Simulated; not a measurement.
# Pb2Mg4Ni2SnMn, a composed functional: a self-consistent calculation at fixed positions

Program: an electronic-structure code (development build), plane waves with its own PAW datasets. The cell is a stack of two films. It was generated, and needn't be a real material.

## Input

Lengths are in Å, energies in eV and positions fractional. Keys for the starting density, mixing and convergence are left out.

```yaml
crystal:
  lattice:
    - [4.431089, -0.047168, 0.020574]
    - [2.256393, -3.84183, 0.00531]
    - [0.056162, 0.015688, 12.011479]
  atoms:
    - { symbol: Pb, position: [0.895225, 0.835905, 0.179065] }
    - { symbol: Pb, position: [0.223237, 0.188744, 0.536313] }
    - { symbol: Mg, position: [0.114605, 0.235528, 0.268891] }
    - { symbol: Mg, position: [0.532098, 0.515811, 0.621117] }
    - { symbol: Mg, position: [0.523325, 0.525362, 0.075067] }
    - { symbol: Mg, position: [0.811489, 0.898986, 0.451649] }
    - { symbol: Ni, position: [0.053536, 0.449616, 0.760838] }
    - { symbol: Ni, position: [0.704637, 0.162605, 0.888353] }
    - { symbol: Sn, position: [0.392674, 0.81335, 0.824756] }
    - { symbol: Mn, position: [0.042462, 0.454715, 0.952464] }
kpoints:
  mp_grid: { grid: [5, 5, 2], shift: [0.0, 0.5, 0.5] }
magnetization:
  spin_polarized: false
scf:
  occupations: { method: fermi_dirac, width: 0.046 }
  lower_state_search: "off"
hamiltonian:
  pseudopotentials: { kind: paw }
  xc: { exchange: r2scan, correlation: pbesol }
basis:
  ecutwfc: 500
```

## Result

- Free energy: -53235.0622 eV per cell, -5323.5062 eV per atom (its zero depends on the PAW datasets)
- Energy extrapolated to zero smearing: -53235.0363 eV per cell
- Valence electrons: 133
- k-points at the start of the run: 25
- Spin: not polarised

Electrons near each atom are the smooth valence density's integral over a sphere (radii in Å: Pb 1.40, Mg 1.40, Ni 1.38, Sn 1.40, Mn 1.40). The spheres may overlap, only waves up to 11 Å⁻¹ are summed, and the values aren't ionic charges.

| Atom | Electrons |
|---|---|
| Pb 1 | 12.37 |
| Pb 2 | 12.44 |
| Mg 3 | 8.98 |
| Mg 4 | 9.09 |
| Mg 5 | 9.09 |
| Mg 6 | 9.04 |
| Ni 7 | 17.67 |
| Ni 8 | 17.58 |
| Sn 9 | 12.43 |
| Mn 10 | 14.39 |

Long-wave Fourier components of the smooth valence density, as its integral over the cell times exp(-iG·r), in electrons:

| h k l | d, Å | Re | Im |
|---|---|---|---|
| 0 0 1 | 12.011 | 18.7 | 26.0 |
| 0 0 2 | 6.005 | -2.07 | 12.6 |
| 0 0 3 | 4.004 | -26.0 | 13.8 |
| 1 1 0 | 3.868 | -14.8 | 2.82 |
| 0 1 0 | 3.818 | -14.3 | -13.6 |
| 1 0 0 | 3.797 | 16.1 | 1.63 |
| 1 1 1 | 3.689 | 14.2 | 2.41 |
| 1 1 -1 | 3.674 | 0.75 | 9.35 |
| 0 1 -1 | 3.641 | -21.2 | 16.2 |
| 0 1 1 | 3.635 | -3.88 | -17.4 |
| 1 0 1 | 3.630 | 7.31 | 3.33 |
| 1 0 -1 | 3.611 | -3.44 | 16.2 |
| 1 1 2 | 3.262 | 1.06 | -0.18 |
| 1 1 -2 | 3.242 | 12.4 | 15.1 |

This state isn't known to be the ground state.
